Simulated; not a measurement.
# Cs2Zr2Cu2Se6, a composed functional +U: a self-consistent calculation at fixed positions

Program: an electronic-structure code (development build), plane waves with its own PAW datasets. The cell is strained, with displaced atoms. It was generated, and needn't be a real material.

## Input

Lengths are in Å, energies in eV and positions fractional. Keys for the starting density, mixing and convergence are left out.

```yaml
crystal:
  lattice:
    - [3.733626, 0.024389, 0.014908]
    - [1.817319, -7.812145, 0.032359]
    - [-0.039018, 0.03212, -10.000875]
  atoms:
    - { symbol: Cs, position: [0.736012, 0.516843, 0.751458] }
    - { symbol: Cs, position: [0.268656, 0.493382, 0.251293] }
    - { symbol: Zr, position: [0.994648, 0.000494, 0.001412] }
    - { symbol: Zr, position: [0.013117, 0.002702, 0.492323] }
    - { symbol: Cu, position: [0.459182, 0.075124, 0.747805], spin: 1.0 }
    - { symbol: Cu, position: [0.515549, 0.928757, 0.249052], spin: 1.0 }
    - { symbol: Se, position: [0.38368, 0.224324, 0.949936] }
    - { symbol: Se, position: [0.614942, 0.770699, 0.457835] }
    - { symbol: Se, position: [0.61061, 0.759676, 0.049063] }
    - { symbol: Se, position: [0.402109, 0.228048, 0.543203] }
    - { symbol: Se, position: [0.045938, 0.880249, 0.738603] }
    - { symbol: Se, position: [0.942656, 0.118163, 0.254033] }
kpoints:
  mp_grid: { grid: [5, 3, 2], shift: [0.5, 0.5, 0.0] }
magnetization:
  spin_polarized: true
scf:
  occupations: { method: fermi_dirac }
hamiltonian:
  pseudopotentials: { kind: paw }
  xc: { exchange: { b88: 0.79, rpw86: 0.21 }, correlation: pbe }
  hubbard:
    sites: [{ species: Cu, l: d, u: 7.79, j: 0.77 }]
    projectors: all-electron-ortho-atomic
basis:
  ecutwfc: 420
```

## Result

- Free energy: -66004.9957 eV per cell, -5500.4163 eV per atom (its zero depends on the PAW datasets)
- Energy extrapolated to zero smearing: -66004.9938 eV per cell
- Valence electrons: 176
- k-points at the start of the run: 16
- Spin: collinear, with every site's spin moment under 0.01 μB

Electrons near each atom are the smooth valence density's integral over a sphere (radii in Å: Cs 1.40, Zr 1.40, Cu 1.40, Se 1.40). The spheres may overlap, only waves up to 11 Å⁻¹ are summed, and the values aren't ionic charges.

| Atom | Electrons |
|---|---|
| Cs 1 | 6.71 |
| Cs 2 | 6.72 |
| Zr 3 | 10.03 |
| Zr 4 | 10.18 |
| Cu 5 | 18.90 |
| Cu 6 | 18.88 |
| Se 7 | 15.27 |
| Se 8 | 15.22 |
| Se 9 | 15.19 |
| Se 10 | 15.24 |
| Se 11 | 15.26 |
| Se 12 | 15.32 |

Long-wave Fourier components of the smooth valence density, as its integral over the cell times exp(-iG·r), in electrons:

| h k l | d, Å | Re | Im |
|---|---|---|---|
| 0 0 1 | 10.001 | -2.02 | -0.46 |
| 0 1 0 | 7.824 | 68.2 | 0.18 |
| 0 1 -1 | 6.181 | -13.3 | 0.32 |
| 0 1 1 | 6.143 | 9.66 | -0.33 |
| 0 0 2 | 5.000 | -9.39 | -1.06 |
| 0 1 -2 | 4.226 | -20.8 | 0.43 |
| 0 1 2 | 4.201 | -13.9 | -0.13 |
| 0 2 0 | 3.912 | -3.52 | -3.99 |
| 0 2 -1 | 3.651 | -5.26 | -0.92 |
| 1 0 0 | 3.642 | -32.1 | -1.30 |
| 0 2 1 | 3.635 | 5.24 | -3.55 |
| 1 1 0 | 3.621 | -28.9 | -1.99 |
| 1 0 -1 | 3.429 | -14.1 | -0.38 |
| 1 0 1 | 3.415 | 13.9 | -0.03 |

This state isn't known to be the ground state.
